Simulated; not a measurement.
# O3TiLa, PBE with spin-orbit coupling: a self-consistent calculation at fixed positions

Program: an electronic-structure code (development build), plane waves with its own PAW datasets. The cell matches entry 4124868 of the Crystallography Open Database, at 1.022 times its volume per atom.

## Input

Lengths are in Å, energies in eV and positions fractional. Keys for the starting density, mixing and convergence are left out.

```yaml
crystal:
  lattice:
    - [3.949127, 0.0, 0.0]
    - [0.0, 3.949127, 0.0]
    - [0.0, 0.0, 3.949127]
  atoms:
    - { symbol: O, position: [0.5, 0.5, 0.0] }
    - { symbol: O, position: [0.0, 0.5, 0.5] }
    - { symbol: O, position: [0.5, 0.0, 0.5] }
    - { symbol: Ti, position: [0.5, 0.5, 0.5], spin: 1, spin_axis: [1.0, 0.0, 0.0] }
    - { symbol: La, position: [0.0, 0.0, 0.0] }
kpoints:
  mp_grid: { grid: [5, 5, 5], shift: [0.5, 0.5, 0.5] }
magnetization:
  noncollinear: true
  spin_orbit: true
scf:
  occupations: { method: methfessel_paxton, width: 0.1778 }
hamiltonian:
  pseudopotentials: { kind: paw_fr }
  xc: pbe
basis:
  ecutwfc: 420
```

## Result

- Free energy: -10465.9381 eV per cell, -2093.1876 eV per atom (its zero depends on the PAW datasets)
- Energy extrapolated to zero smearing: -10465.9405 eV per cell
- Valence electrons: 41
- k-points at the start of the run: 18
- Spin: spinor wavefunctions, with every site's spin moment under 0.01 μB

Electrons near each atom are the smooth valence density's integral over a sphere (radii in Å: O 0.95, Ti 1.40, La 1.40). The spheres may overlap, only waves up to 11 Å⁻¹ are summed, and the values aren't ionic charges.

| Atom | Electrons |
|---|---|
| O 1 | 5.73 |
| O 2 | 5.73 |
| O 3 | 5.73 |
| Ti 4 | 12.08 |
| La 5 | 8.12 |

Long-wave Fourier components of the smooth valence density, as the integral over the cell of the density times exp(-iG·r), in electrons:

| h k l | d, Å | Re | Im |
|---|---|---|---|
| 0 0 1 | 3.949 | -8.02 | 0.00 |
| 0 1 0 | 3.949 | -8.02 | 0.00 |
| 1 0 0 | 3.949 | -8.02 | 0.00 |
| 0 1 1 | 2.792 | 6.10 | 0.00 |
| 0 1 -1 | 2.792 | 6.10 | 0.00 |
| 1 0 1 | 2.792 | 6.10 | 0.00 |
| 1 0 -1 | 2.792 | 6.10 | 0.00 |
| 1 1 0 | 2.792 | 6.10 | 0.00 |
| 1 -1 0 | 2.792 | 6.10 | 0.00 |
| 1 1 1 | 2.280 | 7.34 | 0.00 |
| 1 1 -1 | 2.280 | 7.34 | 0.00 |
| 1 -1 1 | 2.280 | 7.34 | 0.00 |
| 1 -1 -1 | 2.280 | 7.34 | 0.00 |
| 0 0 2 | 1.975 | 15.0 | 0.00 |

This state isn't known to be the ground state.
